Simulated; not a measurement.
# Sc6NiTe2, r2SCAN: a self-consistent calculation at fixed positions

Program: an electronic-structure code (development build), plane waves with its own PAW datasets. The cell is a known structure type with other elements put in, at an estimated volume. It was generated, and needn't be a real material.

## Input

Lengths are in Å, energies in eV and positions fractional. Keys for the starting density, mixing and convergence are left out.

```yaml
crystal:
  lattice:
    - [3.861325, 6.688007, 0.0]
    - [-3.861325, 6.688007, 0.0]
    - [0.0, 0.0, 3.840213]
  atoms:
    - { symbol: Sc, position: [0.242, 0.758, 0.0] }
    - { symbol: Sc, position: [0.758, 0.0, 0.0] }
    - { symbol: Sc, position: [0.0, 0.242, 0.0] }
    - { symbol: Sc, position: [0.6068, 0.3932, 0.5] }
    - { symbol: Sc, position: [0.3932, 0.0, 0.5] }
    - { symbol: Sc, position: [0.0, 0.6068, 0.5] }
    - { symbol: Ni, position: [0.0, 0.0, 0.5] }
    - { symbol: Te, position: [0.3333, 0.3334, 0.0] }
    - { symbol: Te, position: [0.6667, 0.6666, 0.0] }
kpoints:
  mp_grid: { grid: [3, 3, 5], shift: [0.0, 0.0, 0.5] }
magnetization:
  spin_polarized: false
scf:
  occupations: { method: fermi_dirac }
  lower_state_search: "off"
hamiltonian:
  pseudopotentials: { kind: paw }
  xc: r2scan
basis:
  ecutwfc: 500
```

## Result

- Free energy: -32685.3793 eV per cell, -3631.7088 eV per atom (its zero depends on the PAW datasets)
- Energy extrapolated to zero smearing: -32685.2132 eV per cell
- Valence electrons: 116
- k-points at the start of the run: 12
- Spin: not polarised

Electrons near each atom are the smooth valence density's integral over a sphere (radii in Å: Sc 1.40, Ni 1.38, Te 1.40). The spheres may overlap, only waves up to 11 Å⁻¹ are summed, and the values aren't ionic charges.

| Atom | Electrons |
|---|---|
| Sc 1 | 9.53 |
| Sc 2 | 9.53 |
| Sc 3 | 9.53 |
| Sc 4 | 9.45 |
| Sc 5 | 9.45 |
| Sc 6 | 9.45 |
| Ni 7 | 17.66 |
| Te 8 | 14.32 |
| Te 9 | 14.32 |

Long-wave Fourier components of the smooth valence density, as its integral over the cell times exp(-iG·r), in electrons:

| h k l | d, Å | Re | Im |
|---|---|---|---|
| 0 1 0 | 6.688 | 8.08 | 0.00 |
| 1 0 0 | 6.688 | 8.10 | 0.00 |
| 1 1 0 | 6.688 | 8.10 | 0.00 |
| 1 -1 0 | 3.861 | 20.8 | -2.45 |
| 1 2 0 | 3.861 | 20.8 | -2.45 |
| 2 1 0 | 3.861 | 20.8 | 2.45 |
| 0 0 1 | 3.840 | 7.33 | 0.00 |
| 0 2 0 | 3.344 | 7.11 | 0.00 |
| 2 0 0 | 3.344 | 7.09 | 0.00 |
| 2 2 0 | 3.344 | 7.09 | 0.00 |
| 0 1 1 | 3.330 | -13.1 | 0.00 |
| 0 1 -1 | 3.330 | -13.1 | 0.00 |
| 1 0 1 | 3.330 | -13.1 | 0.00 |
| 1 0 -1 | 3.330 | -13.1 | 0.00 |

This state isn't known to be the ground state.
